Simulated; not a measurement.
# Sm2S2, r2SCAN +U: a self-consistent calculation at fixed positions

Program: an electronic-structure code (development build), plane waves with its own PAW datasets. The cell is a known structure type with other elements put in, at an estimated volume. It was generated, and needn't be a real material.

## Input

Lengths are in Å, energies in eV and positions fractional. Keys for the starting density, mixing and convergence are left out.

```yaml
crystal:
  lattice:
    - [5.87354585, 2.93677293, 2.93677293]
    - [2.93677293, 5.87354585, 2.93677293]
    - [2.93677293, 2.93677293, 5.87354585]
  symmetry: { detect: false, time_reversal: true }
  atoms:
    - { symbol: Sm, position: [0.0, 0.0, 0.0], spin: 6.0 }
    - { symbol: Sm, position: [0.5, 0.5, 0.5], spin: 6.0 }
    - { symbol: S, position: [0.25, 0.25, 0.25] }
    - { symbol: S, position: [0.75, 0.75, 0.75] }
kpoints:
  mp_grid: { grid: [5, 5, 5], shift: [0.5, 0.5, 0.5] }
magnetization:
  spin_polarized: true
scf:
  occupations: { method: fermi_dirac }
hamiltonian:
  pseudopotentials: { kind: paw }
  xc: r2scan
  hubbard:
    projectors: all-electron-ortho-atomic
    sites: [{ species: Sm, l: f, u_eff: 6.3 }]
basis:
  ecutwfc: 500
```

## Result

- Free energy: -18336.8979 eV per cell, -4584.2245 eV per atom (its zero depends on the PAW datasets)
- Energy extrapolated to zero smearing: -18336.8955 eV per cell
- Valence electrons: 44
- k-points at the start of the run: 63
- Spin: collinear
- Total spin moment of the cell: about 12.0 μB

Electrons near each atom are the smooth valence density's integral over a sphere (radii in Å: Sm 1.40, S 1.32). The spheres may overlap, only waves up to 11 Å⁻¹ are summed, and the values aren't ionic charges. The spin moments are the program's own, from other spheres that don't overlap.

| Atom | Electrons | Spin moment, μB |
|---|---|---|
| Sm 1 | 13.84 | 5.87 |
| Sm 2 | 13.84 | 5.87 |
| S 3 | 5.45 | -0.07 |
| S 4 | 5.45 | -0.07 |

Long-wave Fourier components of the smooth valence density, as its integral over the cell times exp(-iG·r), in electrons:

| h k l | d, Å | Re | Im |
|---|---|---|---|
| 2 2 2 | 3.391 | 13.2 | 0.00 |
| 1 1 0 | 3.391 | 13.2 | 0.00 |
| 0 1 1 | 3.391 | 13.2 | 0.00 |
| 1 0 1 | 3.391 | 13.2 | 0.00 |
| 2 1 1 | 2.937 | 22.7 | 0.00 |
| 1 1 2 | 2.937 | 22.7 | 0.00 |
| 1 2 1 | 2.937 | 22.7 | 0.00 |
| 3 2 3 | 2.077 | 13.1 | 0.00 |
| 3 3 2 | 2.077 | 13.1 | 0.00 |
| 2 3 3 | 2.077 | 13.1 | 0.00 |
| 1 0 -1 | 2.077 | 13.1 | 0.00 |
| 0 1 -1 | 2.077 | 13.1 | 0.00 |
| 1 -1 0 | 2.077 | 13.1 | 0.00 |
| 2 1 0 | 1.986 | 0.02 | 0.00 |

This state isn't known to be the ground state. An open f shell has many self-consistent states, and a run often ends in a higher one.
